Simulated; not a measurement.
# Au4Sb8, a composed functional: a self-consistent calculation at fixed positions

Program: an electronic-structure code (development build), plane waves with its own PAW datasets. The cell is disordered. It was generated, and needn't be a real material.

## Input

Lengths are in Å, energies in eV and positions fractional. Keys for the starting density, mixing and convergence are left out.

```yaml
crystal:
  lattice:
    - [7.080853, -0.227918, 0.481162]
    - [0.162917, 6.573267, 0.873035]
    - [1.138873, 1.950593, 7.180673]
  atoms:
    - { symbol: Au, position: [0.649675, 0.893481, 0.352419] }
    - { symbol: Au, position: [0.782552, 0.452388, 0.411304] }
    - { symbol: Au, position: [0.426568, 0.493999, 0.677126] }
    - { symbol: Au, position: [0.153403, 0.830546, 0.123208] }
    - { symbol: Sb, position: [0.713973, 0.982453, 0.700152] }
    - { symbol: Sb, position: [0.027136, 0.126686, 0.322227] }
    - { symbol: Sb, position: [0.5485, 0.296292, 0.049432] }
    - { symbol: Sb, position: [0.893428, 0.6099, 0.974901] }
    - { symbol: Sb, position: [0.273916, 0.021684, 0.689748] }
    - { symbol: Sb, position: [0.322013, 0.439535, 0.339311] }
    - { symbol: Sb, position: [0.938708, 0.191007, 0.899185] }
    - { symbol: Sb, position: [0.054898, 0.649337, 0.566565] }
kpoints:
  mp_grid: { grid: [3, 3, 3], shift: [0.5, 0.5, 0.5] }
magnetization:
  spin_polarized: false
scf:
  occupations: { method: cold, width: 0.0107 }
  lower_state_search: "off"
hamiltonian:
  pseudopotentials: { kind: paw }
  xc: { exchange: r2scan, correlation: pbesol }
basis:
  ecutwfc: 500
```

## Result

- Free energy: -104772.4920 eV per cell, -8731.0410 eV per atom (its zero depends on the PAW datasets)
- Energy extrapolated to zero smearing: -104772.4918 eV per cell
- Valence electrons: 196
- k-points at the start of the run: 14
- Spin: not polarised

Electrons near each atom are the smooth valence density's integral over a sphere (radii in Å: Au 1.40, Sb 1.40). The spheres may overlap, only waves up to 11 Å⁻¹ are summed, and the values aren't ionic charges.

| Atom | Electrons |
|---|---|
| Au 1 | 17.72 |
| Au 2 | 17.77 |
| Au 3 | 17.74 |
| Au 4 | 17.82 |
| Sb 5 | 12.98 |
| Sb 6 | 13.03 |
| Sb 7 | 13.02 |
| Sb 8 | 13.04 |
| Sb 9 | 12.97 |
| Sb 10 | 13.06 |
| Sb 11 | 13.06 |
| Sb 12 | 13.04 |

Long-wave Fourier components of the smooth valence density, as its integral over the cell times exp(-iG·r), in electrons:

| h k l | d, Å | Re | Im |
|---|---|---|---|
| 1 0 0 | 6.920 | 12.5 | 7.30 |
| 0 0 1 | 6.768 | -17.7 | -6.40 |
| 0 1 0 | 6.096 | -5.51 | -0.52 |
| 0 1 1 | 5.809 | 12.3 | -4.80 |
| 1 0 1 | 5.492 | 15.6 | -9.10 |
| 1 -1 0 | 4.785 | 4.54 | -9.00 |
| 1 1 1 | 4.711 | 10.1 | -1.75 |
| 1 1 0 | 4.389 | 15.0 | 11.8 |
| 1 0 -1 | 4.374 | 7.69 | 5.61 |
| 1 -1 -1 | 4.228 | -3.47 | -22.2 |
| 0 1 -1 | 3.839 | 6.35 | -7.41 |
| 1 -1 1 | 3.650 | -9.64 | -21.5 |
| 0 1 2 | 3.627 | -5.55 | -2.21 |
| 1 1 2 | 3.494 | 23.4 | -21.8 |

This state isn't known to be the ground state.
